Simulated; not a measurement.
# Ge2Ag2Ho, PBE: a self-consistent calculation at fixed positions

Program: an electronic-structure code (development build), plane waves with its own PAW datasets. The cell is a known structure type with other elements put in, then strained and with its atoms displaced. It was generated, and needn't be a real material.

## Input

Lengths are in Å, energies in eV and positions fractional. Keys for the starting density, mixing and convergence are left out.

```yaml
crystal:
  lattice:
    - [-0.002855, 4.354465, -0.010396]
    - [4.369519, -0.002855, -0.011127]
    - [2.196317, 2.187937, -5.117421]
  atoms:
    - { symbol: Ge, position: [0.388243, 0.402719, 0.242283] }
    - { symbol: Ge, position: [0.644466, 0.598822, 0.766194] }
    - { symbol: Ag, position: [0.728603, 0.241326, 0.522889] }
    - { symbol: Ag, position: [0.255986, 0.762437, 0.503998] }
    - { symbol: Ho, position: [0.994953, 0.01209, 0.997395] }
kpoints:
  mp_grid: { grid: [5, 5, 4], shift: [0.0, 0.0, 0.5] }
magnetization:
  spin_polarized: false
scf:
  occupations: { method: gaussian, width: 0.0819 }
  lower_state_search: "off"
hamiltonian:
  pseudopotentials: { kind: paw }
  xc: pbe
basis:
  ecutwfc: 420
```

## Result

- Free energy: -35089.1070 eV per cell, -7017.8214 eV per atom (its zero depends on the PAW datasets)
- Energy extrapolated to zero smearing: -35089.0227 eV per cell
- Valence electrons: 87
- k-points at the start of the run: 50
- Spin: not polarised

Electrons near each atom are the smooth valence density's integral over a sphere (radii in Å: Ge 1.40, Ag 1.40, Ho 1.40). The spheres may overlap, only waves up to 11 Å⁻¹ are summed, and the values aren't ionic charges.

| Atom | Electrons |
|---|---|
| Ge 1 | 13.16 |
| Ge 2 | 13.24 |
| Ag 3 | 18.31 |
| Ag 4 | 18.31 |
| Ho 5 | 18.88 |

Long-wave Fourier components of the smooth valence density, as its integral over the cell times exp(-iG·r), in electrons:

| h k l | d, Å | Re | Im |
|---|---|---|---|
| 0 0 1 | 5.107 | -13.0 | 2.99 |
| 0 1 1 | 4.025 | 1.54 | -0.48 |
| 1 0 1 | 4.013 | -0.30 | 2.98 |
| 0 1 0 | 4.010 | -0.29 | -1.16 |
| 1 0 0 | 3.999 | -1.98 | 1.97 |
| 1 -1 0 | 3.086 | 7.24 | -1.96 |
| 1 1 1 | 3.082 | 7.61 | -1.78 |
| 0 1 2 | 2.692 | 24.4 | -1.08 |
| 1 0 2 | 2.688 | 23.6 | -0.90 |
| 0 1 -1 | 2.679 | 18.8 | -1.17 |
| 1 0 -1 | 2.676 | 27.8 | -0.28 |
| 1 1 2 | 2.647 | 35.0 | -3.14 |
| 1 -1 -1 | 2.642 | 32.7 | 4.56 |
| 1 -1 1 | 2.641 | 39.6 | 0.41 |

This state isn't known to be the ground state.
